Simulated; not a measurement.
# S2Cu2C2O2, ωPBEh: a self-consistent calculation at fixed positions

Program: an electronic-structure code (development build), plane waves with its own PAW datasets. The cell is a known structure type with other elements put in, then strained and with its atoms displaced. It was generated, and needn't be a real material.

## Input

Lengths are in Å, energies in eV and positions fractional. Keys for the starting density, mixing and convergence are left out.

```yaml
crystal:
  lattice:
    - [3.2711, -0.031943, 0.018593]
    - [-0.031943, 3.315673, -0.006633]
    - [0.039565, -0.014115, 7.178386]
  atoms:
    - { symbol: S, position: [0.23089, 0.266923, 0.64823] }
    - { symbol: S, position: [0.744602, 0.728758, 0.326781] }
    - { symbol: Cu, position: [0.199104, 0.760506, 0.501586] }
    - { symbol: Cu, position: [0.789102, 0.216007, 0.50263] }
    - { symbol: C, position: [0.245243, 0.269036, 0.15199] }
    - { symbol: C, position: [0.799057, 0.773951, 0.873355] }
    - { symbol: O, position: [0.221806, 0.755905, 0.995569] }
    - { symbol: O, position: [0.784726, 0.242813, 0.014676] }
kpoints:
  mp_grid: { grid: [3, 3, 2], shift: [0, 0, 0] }
magnetization:
  spin_polarized: false
scf:
  occupations: { method: fermi_dirac }
hamiltonian:
  pseudopotentials: { kind: paw }
  xc: wpbeh
basis:
  ecutwfc: 420
```

## Result

The hybrid ran on the mesh above. Its free energy and density were then corrected to a 6×5×3 mesh, by adding the change that a PBE run showed between the two meshes.

- Free energy: -16670.5128 eV per cell, -2083.8141 eV per atom (its zero depends on the PAW datasets)
- Valence electrons: 70
- k-points at the start of the run: 10
- Spin: not polarised

Electrons near each atom are the smooth valence density's integral over a sphere (radii in Å: S 1.32, Cu 1.40, C 1.06, O 0.95). The spheres may overlap, only waves up to 11 Å⁻¹ are summed, and the values aren't ionic charges.

| Atom | Electrons |
|---|---|
| S 1 | 6.82 |
| S 2 | 6.10 |
| Cu 3 | 20.85 |
| Cu 4 | 20.88 |
| C 5 | 3.07 |
| C 6 | 3.21 |
| O 7 | 5.57 |
| O 8 | 5.52 |

Long-wave Fourier components of the smooth valence density, as its integral over the cell times exp(-iG·r), in electrons:

| h k l | d, Å | Re | Im |
|---|---|---|---|
| 0 0 1 | 7.178 | -25.6 | -0.65 |
| 0 0 2 | 3.589 | 36.8 | -1.71 |
| 0 1 0 | 3.315 | 3.94 | 0.31 |
| 1 0 0 | 3.271 | 11.2 | 0.20 |
| 0 1 -1 | 3.014 | -4.03 | -0.20 |
| 0 1 1 | 3.005 | -2.59 | 0.86 |
| 1 0 1 | 2.989 | -4.62 | 0.91 |
| 1 0 -1 | 2.964 | -7.72 | -0.56 |
| 0 1 -2 | 2.440 | 11.1 | 0.11 |
| 1 0 2 | 2.431 | 3.91 | -0.05 |
| 0 1 2 | 2.431 | -2.75 | 0.50 |
| 1 0 -2 | 2.404 | 13.3 | 0.32 |
| 0 0 3 | 2.393 | -18.3 | 1.71 |
| 1 -1 0 | 2.351 | -24.3 | 1.23 |

This state isn't known to be the ground state.
